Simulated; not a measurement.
# LaIn, a composed functional: a self-consistent calculation at fixed positions

Program: an electronic-structure code (development build), plane waves with its own PAW datasets. The cell is a known structure type with other elements put in, at an estimated volume. It was generated, and needn't be a real material.

## Input

Lengths are in Å, energies in eV and positions fractional. Keys for the starting density, mixing and convergence are left out.

```yaml
crystal:
  lattice:
    - [0.0, 3.174911, 3.174911]
    - [3.174911, 0.0, 3.174911]
    - [3.174911, 3.174911, 0.0]
  atoms:
    - { symbol: La, position: [0.0, 0.0, 0.0] }
    - { symbol: In, position: [0.5, 0.5, 0.5] }
kpoints:
  mp_grid: { grid: [5, 5, 5], shift: [0.0, 0.0, 0.0] }
magnetization:
  spin_polarized: false
scf:
  occupations: { method: fermi_dirac }
  lower_state_search: "off"
hamiltonian:
  pseudopotentials: { kind: paw }
  xc: { exchange: r2scan, correlation: pbe }
basis:
  ecutwfc: 500
```

## Result

- Free energy: -11875.7407 eV per cell, -5937.8703 eV per atom (its zero depends on the PAW datasets)
- Energy extrapolated to zero smearing: -11875.6780 eV per cell
- Valence electrons: 24
- k-points at the start of the run: 10
- Spin: not polarised

Electrons near each atom are the smooth valence density's integral over a sphere (radii in Å: La 1.40, In 1.40). The spheres may overlap, only waves up to 11 Å⁻¹ are summed, and the values aren't ionic charges.

| Atom | Electrons |
|---|---|
| La 1 | 8.21 |
| In 2 | 11.59 |

Long-wave Fourier components of the smooth valence density, as its integral over the cell times exp(-iG·r), in electrons:

| h k l | d, Å | Re | Im |
|---|---|---|---|
| 0 0 1 | 3.666 | -3.55 | 0.00 |
| 0 1 0 | 3.666 | -3.55 | 0.00 |
| 1 0 0 | 3.666 | -3.55 | 0.00 |
| 1 1 1 | 3.666 | -3.55 | 0.00 |
| 0 1 1 | 3.175 | 12.2 | 0.00 |
| 1 0 1 | 3.175 | 12.2 | 0.00 |
| 1 1 0 | 3.175 | 12.2 | 0.00 |
| 0 1 -1 | 2.245 | 7.64 | 0.00 |
| 1 0 -1 | 2.245 | 7.64 | 0.00 |
| 1 1 2 | 2.245 | 7.64 | 0.00 |
| 1 2 1 | 2.245 | 7.64 | 0.00 |
| 1 -1 0 | 2.245 | 7.64 | 0.00 |
| 2 1 1 | 2.245 | 7.64 | 0.00 |
| 2 2 1 | 1.915 | -3.23 | 0.00 |

This state isn't known to be the ground state.
